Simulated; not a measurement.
# Si2Cu2Er2, r2SCAN: a self-consistent calculation at fixed positions

Program: an electronic-structure code (development build), plane waves with its own PAW datasets. The cell is a known structure type with other elements put in, at an estimated volume. It was generated, and needn't be a real material.

## Input

Lengths are in Å, energies in eV and positions fractional. Keys for the starting density, mixing and convergence are left out.

```yaml
crystal:
  lattice:
    - [4.04246, 0.0, 0.0]
    - [-2.02123, 3.500874, 0.0]
    - [0.0, 0.0, 7.571713]
  atoms:
    - { symbol: Si, position: [0.3333, 0.6667, 0.75] }
    - { symbol: Si, position: [0.6666, 0.3333, 0.25] }
    - { symbol: Cu, position: [0.3333, 0.6667, 0.25] }
    - { symbol: Cu, position: [0.6666, 0.3333, 0.75] }
    - { symbol: Er, position: [0.0, 0.0, 0.0] }
    - { symbol: Er, position: [0.0, 0.0, 0.5] }
kpoints:
  mp_grid: { grid: [5, 5, 3], shift: [0.0, 0.0, 0.5] }
magnetization:
  spin_polarized: false
scf:
  occupations: { method: cold, width: 0.0139 }
  lower_state_search: standard
hamiltonian:
  pseudopotentials: { kind: paw }
  xc: r2scan
basis:
  ecutwfc: 500
```

## Result

- Free energy: -38737.0672 eV per cell, -6456.1779 eV per atom (its zero depends on the PAW datasets)
- Energy extrapolated to zero smearing: -38737.0663 eV per cell
- Valence electrons: 90
- k-points at the start of the run: 18
- Spin: not polarised

Electrons near each atom are the smooth valence density's integral over a sphere (radii in Å: Si 1.40, Cu 1.40, Er 1.40). The spheres may overlap, only waves up to 11 Å⁻¹ are summed, and the values aren't ionic charges.

| Atom | Electrons |
|---|---|
| Si 1 | 3.57 |
| Si 2 | 3.57 |
| Cu 3 | 18.91 |
| Cu 4 | 18.91 |
| Er 5 | 19.98 |
| Er 6 | 19.98 |

Long-wave Fourier components of the smooth valence density, as its integral over the cell times exp(-iG·r), in electrons:

| h k l | d, Å | Re | Im |
|---|---|---|---|
| 0 0 2 | 3.786 | -2.56 | 0.00 |
| 0 1 0 | 3.501 | 14.6 | 0.00 |
| 1 0 0 | 3.501 | 14.6 | -0.01 |
| 1 -1 0 | 3.501 | 14.6 | -0.01 |
| 0 1 1 | 3.178 | 23.6 | 0.00 |
| 0 1 -1 | 3.178 | -23.6 | 0.00 |
| 1 0 1 | 3.178 | -23.6 | -0.01 |
| 1 0 -1 | 3.178 | 23.6 | 0.01 |
| 1 -1 1 | 3.178 | 23.6 | 0.01 |
| 1 -1 -1 | 3.178 | -23.6 | -0.01 |
| 0 1 2 | 2.570 | 40.0 | 0.00 |
| 0 1 -2 | 2.570 | 40.0 | 0.00 |
| 1 0 2 | 2.570 | 40.0 | 0.00 |
| 1 0 -2 | 2.570 | 40.0 | 0.00 |

This state isn't known to be the ground state.
